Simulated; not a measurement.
# C5NSH11, PBE: a self-consistent calculation at fixed positions

Program: an electronic-structure code (development build), plane waves with its own PAW datasets. The system is an isolated atom, molecule or cluster in a periodic box.

## Input

Lengths are in Å, energies in eV and positions fractional. Keys for the starting density, mixing and convergence are left out.

```yaml
crystal:
  lattice:
    - [16.283889, 0.0, 0.0]
    - [0.0, 14.509568, 0.0]
    - [0.0, 0.0, 17.91249]
  atoms:
    - { symbol: C, position: [0.587784822, 0.520894837, 0.424806229] }
    - { symbol: C, position: [0.586383529, 0.43908755, 0.372851689] }
    - { symbol: "N", position: [0.540085784, 0.502781744, 0.493761647] }
    - { symbol: C, position: [0.461753165, 0.510164861, 0.493315629] }
    - { symbol: C, position: [0.414663498, 0.542923683, 0.426077755] }
    - { symbol: S, position: [0.404696023, 0.483387772, 0.578552682] }
    - { symbol: C, position: [0.467978714, 0.552381073, 0.640347085] }
    - { symbol: H, position: [0.564017641, 0.581458115, 0.397551993] }
    - { symbol: H, position: [0.651859143, 0.533968428, 0.441770858] }
    - { symbol: H, position: [0.60054155, 0.461853191, 0.316487925] }
    - { symbol: H, position: [0.527559811, 0.407655985, 0.373118558] }
    - { symbol: H, position: [0.632263123, 0.390713688, 0.390341847] }
    - { symbol: H, position: [0.437244032, 0.608498794, 0.407542003] }
    - { symbol: H, position: [0.348140857, 0.547823073, 0.437018452] }
    - { symbol: H, position: [0.420641318, 0.494181516, 0.380286081] }
    - { symbol: H, position: [0.515791494, 0.512360083, 0.662781666] }
    - { symbol: H, position: [0.429846143, 0.581099654, 0.683512075] }
    - { symbol: H, position: [0.491718024, 0.609286312, 0.610057849] }
kpoints:
  mp_grid: { grid: [1, 1, 1], shift: [0.0, 0.0, 0.0] }
magnetization:
  spin_polarized: false
scf:
  occupations: { method: fermi_dirac }
  lower_state_search: "off"
hamiltonian:
  pseudopotentials: { kind: paw }
  xc: pbe
basis:
  ecutwfc: 420
```

## Result

- Free energy: -2716.6408 eV per cell, -150.9245 eV per atom (its zero depends on the PAW datasets)
- Energy extrapolated to zero smearing: -2716.6408 eV per cell
- Valence electrons: 42
- k-points at the start of the run: 1
- Spin: not polarised

Electrons near each atom are the smooth valence density's integral over a sphere (radii in Å: C 1.06, N 1.02, S 1.32, H 0.66). The spheres may overlap, only waves up to 11 Å⁻¹ are summed, and the values aren't ionic charges.

| Atom | Electrons |
|---|---|
| C 1 | 4.71 |
| C 2 | 4.72 |
| N 3 | 5.39 |
| C 4 | 4.71 |
| C 5 | 4.68 |
| S 6 | 5.65 |
| C 7 | 4.59 |
| H 8 | 0.91 |
| H 9 | 0.87 |
| H 10 | 0.88 |
| H 11 | 0.92 |
| H 12 | 0.90 |
| H 13 | 0.89 |
| H 14 | 0.86 |
| H 15 | 0.88 |
| H 16 | 0.92 |
| H 17 | 0.89 |
| H 18 | 0.91 |

Long-wave Fourier components of the smooth valence density, as its integral over the cell times exp(-iG·r), in electrons:

| h k l | d, Å | Re | Im |
|---|---|---|---|
| 0 0 1 | 17.913 | -34.1 | -3.22 |
| 1 0 0 | 16.284 | -36.4 | -1.05 |
| 0 1 0 | 14.510 | -39.1 | 2.33 |
| 1 0 1 | 12.049 | 34.2 | 3.27 |
| 1 0 -1 | 12.049 | 24.8 | -0.90 |
| 0 1 1 | 11.275 | 29.8 | 0.89 |
| 0 1 -1 | 11.275 | 34.0 | -4.83 |
| 1 1 0 | 10.833 | 35.9 | -1.18 |
| 1 -1 0 | 10.833 | 32.0 | 3.36 |
| 1 1 1 | 9.270 | -31.3 | -2.10 |
| 1 1 -1 | 9.270 | -26.5 | 3.44 |
| 1 -1 1 | 9.270 | -32.6 | -3.96 |
| 1 -1 -1 | 9.270 | -20.1 | -2.12 |
| 0 0 2 | 8.956 | 16.0 | 6.18 |

This state isn't known to be the ground state.
